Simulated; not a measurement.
# O4N4Nb4, a composed functional: a self-consistent calculation at fixed positions

Program: an electronic-structure code (development build), plane waves with its own PAW datasets. The cell is a slab in vacuum. It was generated, and needn't be a real material.

## Input

Lengths are in Å, energies in eV and positions fractional. Keys for the starting density, mixing and convergence are left out.

```yaml
crystal:
  lattice:
    - [5.266938, 0.0, 0.0]
    - [-0.839311, 4.894278, 0.0]
    - [0.0, 0.0, 21.43742813]
  atoms:
    - { symbol: O, position: [0.317655, 0.054258, 0.60349721] }
    - { symbol: O, position: [0.160585, 0.915903, 0.48815983] }
    - { symbol: O, position: [0.638077, 0.9321, 0.4488023] }
    - { symbol: O, position: [0.827597, 0.066159, 0.56609075] }
    - { symbol: "N", position: [0.48138, 0.411166, 0.46004077] }
    - { symbol: "N", position: [0.00829, 0.57848, 0.58779641] }
    - { symbol: "N", position: [0.511585, 0.550607, 0.58500397] }
    - { symbol: "N", position: [0.013553, 0.467562, 0.46053086] }
    - { symbol: Nb, position: [0.202977, 0.261002, 0.53330115] }
    - { symbol: Nb, position: [0.314275, 0.69703, 0.41337909] }
    - { symbol: Nb, position: [0.797364, 0.704559, 0.51363097] }
    - { symbol: Nb, position: [0.706086, 0.29123, 0.39650279] }
  symmetry: { detect: false, time_reversal: true }
kpoints:
  mp_grid: { grid: [4, 4, 1], shift: [0.5, 0.0, 0.0] }
magnetization:
  spin_polarized: true
scf:
  occupations: { method: gaussian, width: 0.1987 }
  lower_state_search: "off"
hamiltonian:
  pseudopotentials: { kind: paw }
  xc:
    exchange: { pbe: { weight: 1.0, kappa: 0.555, mu: 0.1485 } }
    correlation: { pbe: 1.0 }
efield:
  axis: 3
  dipole_correction: true
  amplitude: 0.119
basis:
  ecutwfc: 420
```

## Result

- Free energy: -21758.7505 eV per cell, -1813.2292 eV per atom (its zero depends on the PAW datasets)
- Energy extrapolated to zero smearing: -21758.6597 eV per cell
- Valence electrons: 96
- k-points at the start of the run: 8
- Spin: collinear
- Total spin moment of the cell: about -2.9 μB

Electrons near each atom are the smooth valence density's integral over a sphere (radii in Å: O 0.95, N 1.02, Nb 1.40). The spheres may overlap, only waves up to 11 Å⁻¹ are summed, and the values aren't ionic charges. The spin moments are the program's own, from other spheres that don't overlap.

| Atom | Electrons | Spin moment, μB |
|---|---|---|
| O 1 | 5.34 | -0.56 |
| O 2 | 5.74 | -0.02 |
| O 3 | 5.71 | -0.04 |
| O 4 | 5.48 | -0.03 |
| N 5 | 4.97 | 0.01 |
| N 6 | 4.38 | 0.50 |
| N 7 | 4.35 | -0.68 |
| N 8 | 4.95 | 0.00 |
| Nb 9 | 11.67 | 0.05 |
| Nb 10 | 11.49 | -0.30 |
| Nb 11 | 11.67 | -0.02 |
| Nb 12 | 11.40 | -0.29 |

Long-wave Fourier components of the smooth valence density, as its integral over the cell times exp(-iG·r), in electrons:

| h k l | d, Å | Re | Im |
|---|---|---|---|
| 0 0 1 | 21.437 | -86.2 | -4.12 |
| 0 0 2 | 10.719 | 60.9 | 5.85 |
| 0 0 3 | 7.146 | -29.9 | -4.64 |
| 0 0 4 | 5.359 | 3.34 | 1.78 |
| 1 0 0 | 5.191 | -1.18 | -1.02 |
| 1 0 1 | 5.045 | 3.57 | 6.18 |
| 1 0 -1 | 5.045 | -4.12 | -4.19 |
| 0 1 0 | 4.894 | -5.36 | 0.61 |
| 0 1 1 | 4.771 | 5.25 | 2.59 |
| 0 1 -1 | 4.771 | 3.92 | -5.29 |
| 1 0 2 | 4.672 | -1.65 | -9.82 |
| 1 0 -2 | 4.672 | 9.48 | 8.04 |
| 0 1 2 | 4.452 | -4.53 | -3.06 |
| 0 1 -2 | 4.452 | -0.66 | 9.31 |

This state isn't known to be the ground state.
